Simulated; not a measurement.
# Mg2Se6Ga2, PBE: a self-consistent calculation at fixed positions

Program: an electronic-structure code (development build), plane waves with its own PAW datasets. The cell is a known structure type with other elements put in, at an estimated volume. It was generated, and needn't be a real material.

## Input

Lengths are in Å, energies in eV and positions fractional. Keys for the starting density, mixing and convergence are left out.

```yaml
crystal:
  lattice:
    - [6.464129, 0.0, 0.0]
    - [-3.232064, 5.598103, 0.0]
    - [0.0, -3.732065, 6.794532]
  atoms:
    - { symbol: Mg, position: [0.16788, 0.33576, 0.50364] }
    - { symbol: Mg, position: [0.83212, 0.66424, 0.49636] }
    - { symbol: Se, position: [0.41104, 0.15724, 0.24522] }
    - { symbol: Se, position: [0.08798, 0.49902, 0.24522] }
    - { symbol: Se, position: [0.7462, 0.83418, 0.24522] }
    - { symbol: Se, position: [0.58896, 0.84276, 0.75478] }
    - { symbol: Se, position: [0.91202, 0.50098, 0.75478] }
    - { symbol: Se, position: [0.2538, 0.16582, 0.75478] }
    - { symbol: Ga, position: [0.44516, 0.89032, 0.33548] }
    - { symbol: Ga, position: [0.55484, 0.10968, 0.66452] }
kpoints:
  mp_grid: { grid: [4, 4, 3], shift: [0.0, 0.5, 0.5] }
magnetization:
  spin_polarized: false
scf:
  occupations: { method: fermi_dirac, width: 0.0359 }
  lower_state_search: "off"
hamiltonian:
  pseudopotentials: { kind: paw }
  xc: pbe
basis:
  ecutwfc: 420
```

## Result

- Free energy: -44231.2671 eV per cell, -4423.1267 eV per atom (its zero depends on the PAW datasets)
- Energy extrapolated to zero smearing: -44231.2468 eV per cell
- Valence electrons: 142
- k-points at the start of the run: 24
- Spin: not polarised

Electrons near each atom are the smooth valence density's integral over a sphere (radii in Å: Mg 1.40, Se 1.40, Ga 1.40). The spheres may overlap, only waves up to 11 Å⁻¹ are summed, and the values aren't ionic charges.

| Atom | Electrons |
|---|---|
| Mg 1 | 8.84 |
| Mg 2 | 8.84 |
| Se 3 | 15.06 |
| Se 4 | 15.06 |
| Se 5 | 15.06 |
| Se 6 | 15.06 |
| Se 7 | 15.06 |
| Se 8 | 15.06 |
| Ga 9 | 12.78 |
| Ga 10 | 12.78 |

Long-wave Fourier components of the smooth valence density, as its integral over the cell times exp(-iG·r), in electrons:

| h k l | d, Å | Re | Im |
|---|---|---|---|
| 0 0 1 | 6.795 | -27.5 | 0.00 |
| 0 1 -1 | 5.398 | -13.3 | 0.00 |
| 1 0 0 | 5.398 | -13.3 | 0.00 |
| 1 -1 0 | 5.398 | -13.3 | 0.00 |
| 0 1 0 | 4.907 | 9.88 | 0.00 |
| 1 0 -1 | 4.907 | 9.89 | 0.00 |
| 1 -1 1 | 4.907 | 9.89 | 0.00 |
| 0 1 -2 | 3.768 | -4.82 | 0.00 |
| 1 0 1 | 3.768 | -4.81 | 0.00 |
| 1 -1 -1 | 3.768 | -4.82 | 0.00 |
| 0 0 2 | 3.397 | -64.3 | 0.00 |
| 0 1 1 | 3.296 | 11.2 | 0.00 |
| 1 -1 2 | 3.296 | 11.2 | 0.00 |
| 1 0 -2 | 3.296 | 11.2 | 0.00 |

This state isn't known to be the ground state.
